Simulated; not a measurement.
# Pt8Sr8Cd4, a composed functional: a self-consistent calculation at fixed positions

Program: an electronic-structure code (development build), plane waves with its own PAW datasets. The cell is a crystal's, with a point defect. It was generated, and needn't be a real material.

## Input

Lengths are in Å, energies in eV and positions fractional. Keys for the starting density, mixing and convergence are left out.

```yaml
crystal:
  lattice:
    - [-2.157577, 8.776123, 4.614577]
    - [6.678789, -2.88445, 4.637529]
    - [2.347723, 3.030529, -4.724]
  atoms:
    - { symbol: Pt, position: [0.364635, 0.242975, 0.617431] }
    - { symbol: Pt, position: [0.371183, 0.755109, 0.125842] }
    - { symbol: Pt, position: [0.869819, 0.246696, 0.116857] }
    - { symbol: Pt, position: [0.861423, 0.754632, 0.616749] }
    - { symbol: Pt, position: [0.13744, 0.249837, 0.390645] }
    - { symbol: Sr, position: [0.132401, 0.752244, 0.878372] }
    - { symbol: Pt, position: [0.63543, 0.248328, 0.883412] }
    - { symbol: Pt, position: [0.635903, 0.757088, 0.392575] }
    - { symbol: Cd, position: [0.995906, 0.001215, 0.01281] }
    - { symbol: Cd, position: [0.008509, 0.502151, 0.498466] }
    - { symbol: Cd, position: [0.494378, 0.997372, 0.501558] }
    - { symbol: Cd, position: [0.499064, 0.505329, 0.997608] }
    - { symbol: Sr, position: [0.355319, 0.102135, 0.044394] }
    - { symbol: Sr, position: [0.351566, 0.603002, 0.55255] }
    - { symbol: Sr, position: [0.8545, 0.092505, 0.551734] }
    - { symbol: Pt, position: [0.853485, 0.599007, 0.047586] }
    - { symbol: Sr, position: [0.148277, 0.393073, 0.960682] }
    - { symbol: Sr, position: [0.150129, 0.900757, 0.450786] }
    - { symbol: Sr, position: [0.6525, 0.397536, 0.451505] }
    - { symbol: Sr, position: [0.653004, 0.88737, 0.946779] }
kpoints:
  mp_grid: { grid: [2, 3, 3], shift: [0.5, 0.5, 0.0] }
magnetization:
  spin_polarized: false
scf:
  occupations: { method: gaussian, width: 0.0547 }
  lower_state_search: "off"
hamiltonian:
  pseudopotentials: { kind: paw }
  xc: { exchange: { slater: 0.25, b88: 0.75 }, correlation: vwn5 }
basis:
  ecutwfc: 420
```

## Result

- Free energy: -162034.5312 eV per cell, -8101.7266 eV per atom (its zero depends on the PAW datasets)
- Energy extrapolated to zero smearing: -162034.5267 eV per cell
- Valence electrons: 304
- k-points at the start of the run: 9
- Spin: not polarised

Electrons near each atom are the smooth valence density's integral over a sphere (radii in Å: Pt 1.40, Sr 1.40, Cd 1.40). The spheres may overlap, only waves up to 11 Å⁻¹ are summed, and the values aren't ionic charges.

| Atom | Electrons |
|---|---|
| Pt 1 | 17.01 |
| Pt 2 | 17.07 |
| Pt 3 | 16.97 |
| Pt 4 | 16.97 |
| Pt 5 | 17.00 |
| Sr 6 | 8.39 |
| Pt 7 | 16.93 |
| Pt 8 | 16.99 |
| Cd 9 | 18.97 |
| Cd 10 | 18.92 |
| Cd 11 | 18.96 |
| Cd 12 | 18.88 |
| Sr 13 | 8.12 |
| Sr 14 | 8.12 |
| Sr 15 | 8.09 |
| Pt 16 | 16.68 |
| Sr 17 | 8.09 |
| Sr 18 | 8.13 |
| Sr 19 | 8.05 |
| Sr 20 | 8.09 |

Long-wave Fourier components of the smooth valence density, as its integral over the cell times exp(-iG·r), in electrons:

| h k l | d, Å | Re | Im |
|---|---|---|---|
| 1 0 0 | 9.899 | -0.38 | 11.7 |
| 0 1 0 | 8.067 | -3.20 | -1.79 |
| 1 -1 0 | 7.059 | 7.29 | -0.05 |
| 0 0 1 | 5.817 | 0.18 | -7.64 |
| 1 1 0 | 5.673 | -16.0 | -8.41 |
| 0 1 -1 | 5.552 | -13.9 | -3.80 |
| 1 0 -1 | 5.172 | 4.39 | 19.6 |
| 1 -1 1 | 5.030 | 36.8 | 0.99 |
| 2 0 0 | 4.950 | 36.1 | 16.5 |
| 1 0 1 | 4.872 | -1.76 | 5.88 |
| 2 -1 0 | 4.705 | 13.6 | -1.66 |
| 1 1 -1 | 4.674 | 124 | -3.09 |
| 0 1 1 | 4.175 | -0.87 | -1.50 |
| 1 -1 -1 | 4.092 | -21.4 | -7.75 |

This state isn't known to be the ground state.
